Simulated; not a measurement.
# SiLiGa, PBE: a self-consistent calculation at fixed positions

Program: an electronic-structure code (development build), plane waves with its own PAW datasets. The cell matches entry 1522611 of the Crystallography Open Database, at 1.046 times its volume per atom.

## Input

Lengths are in Å, energies in eV and positions fractional. Keys for the starting density, mixing and convergence are left out.

```yaml
crystal:
  lattice:
    - [0.0, 3.091931, 3.091931]
    - [3.091931, 0.0, 3.091931]
    - [3.091931, 3.091931, 0.0]
  atoms:
    - { symbol: Si, position: [0.5, 0.5, 0.5] }
    - { symbol: Li, position: [0.0, 0.0, 0.0] }
    - { symbol: Ga, position: [0.25, 0.25, 0.25] }
kpoints:
  mp_grid: { grid: [5, 5, 5], shift: [0.0, 0.0, 0.0] }
magnetization:
  spin_polarized: false
scf:
  occupations: { method: fermi_dirac }
  lower_state_search: "off"
hamiltonian:
  pseudopotentials: { kind: paw }
  xc: pbe
basis:
  ecutwfc: 420
```

## Result

- Free energy: -4623.7512 eV per cell, -1541.2504 eV per atom (its zero depends on the PAW datasets)
- Energy extrapolated to zero smearing: -4623.7439 eV per cell
- Valence electrons: 20
- k-points at the start of the run: 10
- Spin: not polarised

Electrons near each atom are the smooth valence density's integral over a sphere (radii in Å: Si 1.40, Li 1.40, Ga 1.40). The spheres may overlap, only waves up to 11 Å⁻¹ are summed, and the values aren't ionic charges.

| Atom | Electrons |
|---|---|
| Si 1 | 3.02 |
| Li 2 | 2.59 |
| Ga 3 | 12.06 |

Long-wave Fourier components of the smooth valence density, as its integral over the cell times exp(-iG·r), in electrons:

| h k l | d, Å | Re | Im |
|---|---|---|---|
| 0 0 1 | 3.570 | 0.37 | -9.91 |
| 0 1 0 | 3.570 | 0.37 | -9.91 |
| 1 0 0 | 3.570 | 0.37 | -9.91 |
| 1 1 1 | 3.570 | 0.37 | 9.91 |
| 0 1 1 | 3.092 | -6.25 | 0.00 |
| 1 0 1 | 3.092 | -6.25 | 0.00 |
| 1 1 0 | 3.092 | -6.25 | 0.00 |
| 0 1 -1 | 2.186 | 9.08 | 0.00 |
| 1 0 -1 | 2.186 | 9.08 | 0.00 |
| 1 1 2 | 2.186 | 9.08 | 0.00 |
| 1 2 1 | 2.186 | 9.08 | 0.00 |
| 1 -1 0 | 2.186 | 9.08 | 0.00 |
| 2 1 1 | 2.186 | 9.08 | 0.00 |
| 0 1 2 | 1.865 | 1.55 | 6.47 |

This state isn't known to be the ground state.
